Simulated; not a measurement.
# S4Pt2Rb4, r2SCAN: a self-consistent calculation at fixed positions

Program: an electronic-structure code (development build), plane waves with its own PAW datasets. The cell is strained, with displaced atoms. It was generated, and needn't be a real material.

## Input

Lengths are in Å, energies in eV and positions fractional. Keys for the starting density, mixing and convergence are left out.

```yaml
crystal:
  lattice:
    - [-0.009832, -0.030126, 7.074975]
    - [4.778374, -3.544106, 1.777245]
    - [4.768881, 3.516261, 1.746912]
  atoms:
    - { symbol: S, position: [0.267678, 0.786192, 0.201717] }
    - { symbol: S, position: [0.75691, 0.785167, 0.209539] }
    - { symbol: S, position: [0.252301, 0.182188, 0.786902] }
    - { symbol: S, position: [0.740587, 0.186754, 0.777908] }
    - { symbol: Pt, position: [0.992844, 0.005449, 0.994396] }
    - { symbol: Pt, position: [0.510766, 0.973406, 0.005029] }
    - { symbol: Rb, position: [0.416873, 0.676721, 0.672929] }
    - { symbol: Rb, position: [0.91329, 0.680422, 0.686109] }
    - { symbol: Rb, position: [0.080553, 0.323336, 0.302737] }
    - { symbol: Rb, position: [0.591337, 0.32893, 0.298853] }
kpoints:
  mp_grid: { grid: [3, 3, 3], shift: [0.5, 0.5, 0.0] }
magnetization:
  spin_polarized: false
scf:
  occupations: { method: fermi_dirac, width: 0.0108 }
  lower_state_search: "off"
hamiltonian:
  pseudopotentials: { kind: paw }
  xc: r2scan
basis:
  ecutwfc: 500
```

## Result

- Free energy: -41818.7081 eV per cell, -4181.8708 eV per atom (its zero depends on the PAW datasets)
- Energy extrapolated to zero smearing: -41818.7081 eV per cell
- Valence electrons: 96
- k-points at the start of the run: 14
- Spin: not polarised

Electrons near each atom are the smooth valence density's integral over a sphere (radii in Å: S 1.32, Pt 1.40, Rb 1.40). The spheres may overlap, only waves up to 11 Å⁻¹ are summed, and the values aren't ionic charges.

| Atom | Electrons |
|---|---|
| S 1 | 5.64 |
| S 2 | 5.69 |
| S 3 | 5.59 |
| S 4 | 5.65 |
| Pt 5 | 17.34 |
| Pt 6 | 17.53 |
| Rb 7 | 7.51 |
| Rb 8 | 7.51 |
| Rb 9 | 7.51 |
| Rb 10 | 7.52 |

Long-wave Fourier components of the smooth valence density, as the integral over the cell of the density times exp(-iG·r), in electrons:

| h k l | d, Å | Re | Im |
|---|---|---|---|
| 1 0 0 | 6.641 | -0.53 | 2.40 |
| 0 1 0 | 5.685 | 24.4 | 2.80 |
| 0 0 1 | 5.670 | 25.2 | -0.42 |
| 1 1 0 | 4.854 | 0.26 | -1.99 |
| 1 0 1 | 4.811 | 0.33 | 2.24 |
| 0 1 1 | 4.776 | 29.7 | 3.51 |
| 1 1 1 | 4.726 | -1.51 | -0.46 |
| 1 0 -1 | 3.942 | -0.07 | 0.45 |
| 1 -1 0 | 3.928 | 0.23 | 4.08 |
| 0 1 -1 | 3.530 | 32.8 | -0.58 |
| 1 -1 -1 | 3.366 | -0.38 | 2.15 |
| 2 0 0 | 3.320 | 20.0 | 0.14 |
| 2 1 1 | 3.314 | 17.7 | 0.35 |
| 2 1 0 | 3.174 | 0.54 | 1.21 |

This state isn't known to be the ground state.
